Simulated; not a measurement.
# MgCl2O2H4, LDA: a self-consistent calculation at fixed positions

Program: an electronic-structure code (development build), plane waves with its own PAW datasets. The cell is a slab in vacuum. It was generated, and needn't be a real material.

## Input

Lengths are in Å, energies in eV and positions fractional. Keys for the starting density, mixing and convergence are left out.

```yaml
crystal:
  lattice:
    - [3.592323, 0.0, 0.0]
    - [0.651602, 5.635565, 0.0]
    - [0.0, 0.0, 13.428206]
  atoms:
    - { symbol: Mg, position: [0.035532, 0.981137, 0.050552] }
    - { symbol: Cl, position: [0.495955, 0.185212, 0.149874] }
    - { symbol: Cl, position: [0.68579, 0.62778, 0.357748] }
    - { symbol: O, position: [0.127436, 0.08495, 0.359693] }
    - { symbol: O, position: [0.038924, 0.697254, 0.144316] }
    - { symbol: H, position: [0.983209, 0.247205, 0.363312] }
    - { symbol: H, position: [0.269796, 0.120339, 0.30063] }
    - { symbol: H, position: [0.204532, 0.558261, 0.145734] }
    - { symbol: H, position: [0.950067, 0.679498, 0.212973] }
kpoints:
  mp_grid: { grid: [5, 3, 1], shift: [0.5, 0.5, 0.0] }
magnetization:
  spin_polarized: false
scf:
  occupations: { method: fermi_dirac }
  lower_state_search: "off"
hamiltonian:
  pseudopotentials: { kind: paw }
  xc: lda
basis:
  ecutwfc: 420
```

## Result

- Free energy: -5164.3509 eV per cell, -573.8168 eV per atom (its zero depends on the PAW datasets)
- Energy extrapolated to zero smearing: -5164.2756 eV per cell
- Valence electrons: 40
- k-points at the start of the run: 8
- Spin: not polarised

Electrons near each atom are the smooth valence density's integral over a sphere (radii in Å: Mg 1.40, Cl 1.28, O 0.95, H 0.66). The spheres may overlap, only waves up to 11 Å⁻¹ are summed, and the values aren't ionic charges.

| Atom | Electrons |
|---|---|
| Mg 1 | 8.89 |
| Cl 2 | 6.18 |
| Cl 3 | 5.97 |
| O 4 | 5.87 |
| O 5 | 6.03 |
| H 6 | 0.96 |
| H 7 | 1.03 |
| H 8 | 1.14 |
| H 9 | 0.98 |

Long-wave Fourier components of the smooth valence density, as its integral over the cell times exp(-iG·r), in electrons:

| h k l | d, Å | Re | Im |
|---|---|---|---|
| 0 0 1 | 13.428 | 8.41 | -26.4 |
| 0 0 2 | 6.714 | -0.23 | -4.92 |
| 0 1 0 | 5.636 | 9.39 | 2.01 |
| 0 1 1 | 5.197 | 7.90 | -2.03 |
| 0 1 -1 | 5.197 | 5.72 | 4.71 |
| 0 0 3 | 4.476 | 4.24 | -15.1 |
| 0 1 2 | 4.316 | 7.65 | -2.36 |
| 0 1 -2 | 4.316 | 4.51 | 3.38 |
| 1 0 0 | 3.568 | 10.7 | -3.43 |
| 0 1 3 | 3.505 | 7.27 | -7.40 |
| 0 1 -3 | 3.505 | 5.12 | 5.54 |
| 1 0 1 | 3.449 | 4.05 | -7.60 |
| 1 0 -1 | 3.449 | 7.99 | 2.39 |
| 0 0 4 | 3.357 | -14.1 | -6.15 |

This state isn't known to be the ground state.
